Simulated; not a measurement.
# Cr2F11Tb2CsCl6Y2, r2SCAN: a self-consistent calculation at fixed positions

Program: an electronic-structure code (development build), plane waves with its own PAW datasets. The cell is a stack of two films. It was generated, and needn't be a real material.

## Input

Lengths are in Å, energies in eV and positions fractional. Keys for the starting density, mixing and convergence are left out.

```yaml
crystal:
  lattice:
    - [6.490452, 0.168275, 0.101439]
    - [-2.867241, -7.809695, -0.157095]
    - [0.169237, 0.162764, 10.485713]
  atoms:
    - { symbol: Cr, position: [0.41143, 0.230871, 0.013145], spin: 3.0 }
    - { symbol: Cr, position: [0.780594, 0.946575, 0.370987], spin: -3.0 }
    - { symbol: F, position: [0.043736, 0.031703, 0.479752] }
    - { symbol: F, position: [0.012022, 0.927692, 0.290147] }
    - { symbol: F, position: [0.550543, 0.919546, 0.27492] }
    - { symbol: F, position: [0.592936, 0.045716, 0.48665] }
    - { symbol: F, position: [0.1941, 0.293749, 0.114084] }
    - { symbol: F, position: [0.316114, 0.46049, 0.409909] }
    - { symbol: F, position: [0.739416, 0.454089, 0.40516] }
    - { symbol: F, position: [0.638656, 0.287306, 0.150441] }
    - { symbol: F, position: [0.897276, 0.200822, 0.314019] }
    - { symbol: F, position: [0.325274, 0.023991, 0.090884] }
    - { symbol: F, position: [0.685728, 0.741744, 0.451514] }
    - { symbol: Tb, position: [0.365889, 0.177701, 0.324882], spin: 6.0 }
    - { symbol: Tb, position: [0.828965, 0.029015, 0.078389], spin: -6.0 }
    - { symbol: Cs, position: [0.064496, 0.603486, 0.198086] }
    - { symbol: Cl, position: [0.824099, 0.613436, 0.720894] }
    - { symbol: Cl, position: [0.801667, 0.068389, 0.763677] }
    - { symbol: "Y", position: [0.08388, 0.914538, 0.648655] }
    - { symbol: "Y", position: [0.554364, 0.773262, 0.841161] }
    - { symbol: Cl, position: [0.279111, 0.954779, 0.877305] }
    - { symbol: Cl, position: [0.287551, 0.462628, 0.905581] }
    - { symbol: Cl, position: [0.35211, 0.752612, 0.594484] }
    - { symbol: Cl, position: [0.35916, 0.256728, 0.564869] }
kpoints:
  mp_grid: { grid: [3, 3, 2], shift: [0.0, 0.0, 0.0] }
magnetization:
  spin_polarized: true
scf:
  occupations: { method: fermi_dirac }
hamiltonian:
  pseudopotentials: { kind: paw }
  xc: r2scan
basis:
  ecutwfc: 500
```

## Result

- Free energy: -55520.2668 eV per cell, -2313.3444 eV per atom (its zero depends on the PAW datasets)
- Energy extrapolated to zero smearing: -55520.1645 eV per cell
- Valence electrons: 216
- k-points at the start of the run: 10
- Spin: collinear

Electrons near each atom are the smooth valence density's integral over a sphere (radii in Å: Cr 1.40, F 0.96, Tb 1.40, Cs 1.40, Cl 1.28, Y 1.40). The spheres may overlap, only waves up to 11 Å⁻¹ are summed, and the values aren't ionic charges. The spin moments are the program's own, from other spheres that don't overlap.

| Atom | Electrons | Spin moment, μB |
|---|---|---|
| Cr 1 | 13.60 | 2.80 |
| Cr 2 | 14.82 | -2.15 |
| F 3 | 6.82 | 0.00 |
| F 4 | 6.83 | -0.03 |
| F 5 | 6.79 | -0.03 |
| F 6 | 6.69 | 0.01 |
| F 7 | 6.74 | 0.04 |
| F 8 | 6.59 | 0.18 |
| F 9 | 6.58 | 0.23 |
| F 10 | 6.73 | 0.03 |
| F 11 | 6.68 | 0.00 |
| F 12 | 6.79 | 0.01 |
| F 13 | 6.72 | -0.04 |
| Tb 14 | 16.40 | 5.87 |
| Tb 15 | 16.56 | -5.56 |
| Cs 16 | 6.67 | 0.00 |
| Cl 17 | 6.22 | 0.00 |
| Cl 18 | 6.24 | 0.00 |
| Y 19 | 8.80 | 0.00 |
| Y 20 | 8.76 | -0.11 |
| Cl 21 | 6.33 | -0.01 |
| Cl 22 | 6.25 | -0.01 |
| Cl 23 | 6.22 | -0.01 |
| Cl 24 | 6.24 | 0.09 |

Long-wave Fourier components of the smooth valence density, as its integral over the cell times exp(-iG·r), in electrons:

| h k l | d, Å | Re | Im |
|---|---|---|---|
| 0 0 1 | 10.478 | -11.1 | -43.2 |
| 0 1 0 | 7.730 | 58.7 | -21.3 |
| 0 1 -1 | 6.309 | 30.6 | 0.96 |
| 0 1 1 | 6.136 | -34.1 | -33.4 |
| 1 0 0 | 6.034 | -15.4 | 0.70 |
| 1 -1 0 | 5.933 | 29.8 | 2.02 |
| 1 0 1 | 5.273 | 3.66 | -12.7 |
| 1 -1 1 | 5.256 | -8.74 | -2.64 |
| 0 0 2 | 5.239 | 6.14 | 15.7 |
| 1 0 -1 | 5.186 | -12.8 | -10.6 |
| 1 -1 -1 | 5.074 | -9.82 | 5.79 |
| 0 1 -2 | 4.397 | 8.01 | -12.1 |
| 0 1 2 | 4.279 | -5.67 | -16.2 |
| 1 1 0 | 4.083 | -12.8 | 28.2 |

This state isn't known to be the ground state. An open f shell has many self-consistent states, and a run often ends in a higher one.
